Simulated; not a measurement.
# PO4HSm2, r2SCAN: a self-consistent calculation at fixed positions

Program: an electronic-structure code (development build), plane waves with its own PAW datasets. The system is an isolated atom, molecule or cluster in a periodic box.

## Input

Lengths are in Å, energies in eV and positions fractional. Keys for the starting density, mixing and convergence are left out.

```yaml
crystal:
  lattice:
    - [11.546977, 0.0, 0.0]
    - [0.0, 12.425038, 0.0]
    - [0.0, 0.0, 12.513337]
  atoms:
    - { symbol: P, position: [0.570576548, 0.427199381, 0.462799523] }
    - { symbol: O, position: [0.557558237, 0.400642883, 0.573700311] }
    - { symbol: O, position: [0.651429616, 0.499961943, 0.429437103] }
    - { symbol: O, position: [0.456973872, 0.461871986, 0.425409867] }
    - { symbol: O, position: [0.589945154, 0.32393737, 0.398286521] }
    - { symbol: H, position: [0.395204093, 0.417602904, 0.44031783] }
    - { symbol: Sm, position: [0.348570384, 0.472506322, 0.678348476] }
    - { symbol: Sm, position: [0.531345614, 0.67606263, 0.321651524] }
kpoints:
  mp_grid: { grid: [1, 1, 1], shift: [0.0, 0.0, 0.0] }
magnetization:
  spin_polarized: false
scf:
  occupations: { method: gaussian, width: 0.1667 }
hamiltonian:
  pseudopotentials: { kind: paw }
  xc: r2scan
basis:
  ecutwfc: 500
```

## Result

- Free energy: -19549.9043 eV per cell, -2443.7380 eV per atom (its zero depends on the PAW datasets)
- Energy extrapolated to zero smearing: -19549.8424 eV per cell
- Valence electrons: 62
- k-points at the start of the run: 1
- Spin: not polarised

Electrons near each atom are the smooth valence density's integral over a sphere (radii in Å: P 1.39, O 0.95, H 0.66, Sm 1.40). The spheres may overlap, only waves up to 11 Å⁻¹ are summed, and the values aren't ionic charges.

| Atom | Electrons |
|---|---|
| P 1 | 11.95 |
| O 2 | 5.98 |
| O 3 | 6.07 |
| O 4 | 6.23 |
| O 5 | 5.84 |
| H 6 | 1.18 |
| Sm 7 | 13.59 |
| Sm 8 | 13.60 |

Long-wave Fourier components of the smooth valence density, as its integral over the cell times exp(-iG·r), in electrons:

| h k l | d, Å | Re | Im |
|---|---|---|---|
| 0 0 1 | 12.513 | -39.7 | -7.63 |
| 0 1 0 | 12.425 | -45.9 | -2.35 |
| 1 0 0 | 11.547 | -48.1 | 1.20 |
| 0 1 1 | 8.817 | 41.0 | 5.37 |
| 0 1 -1 | 8.817 | 19.9 | 7.65 |
| 1 0 1 | 8.486 | 46.7 | 5.70 |
| 1 0 -1 | 8.486 | 15.9 | -15.8 |
| 1 1 0 | 8.458 | 34.2 | 2.64 |
| 1 -1 0 | 8.458 | 33.9 | 1.99 |
| 1 1 1 | 7.008 | -47.2 | -5.62 |
| 1 1 -1 | 7.008 | -3.14 | 0.88 |
| 1 -1 1 | 7.008 | -24.5 | 5.66 |
| 1 -1 -1 | 7.008 | -18.4 | 9.32 |
| 0 0 2 | 6.257 | -0.13 | 12.2 |

This state isn't known to be the ground state.
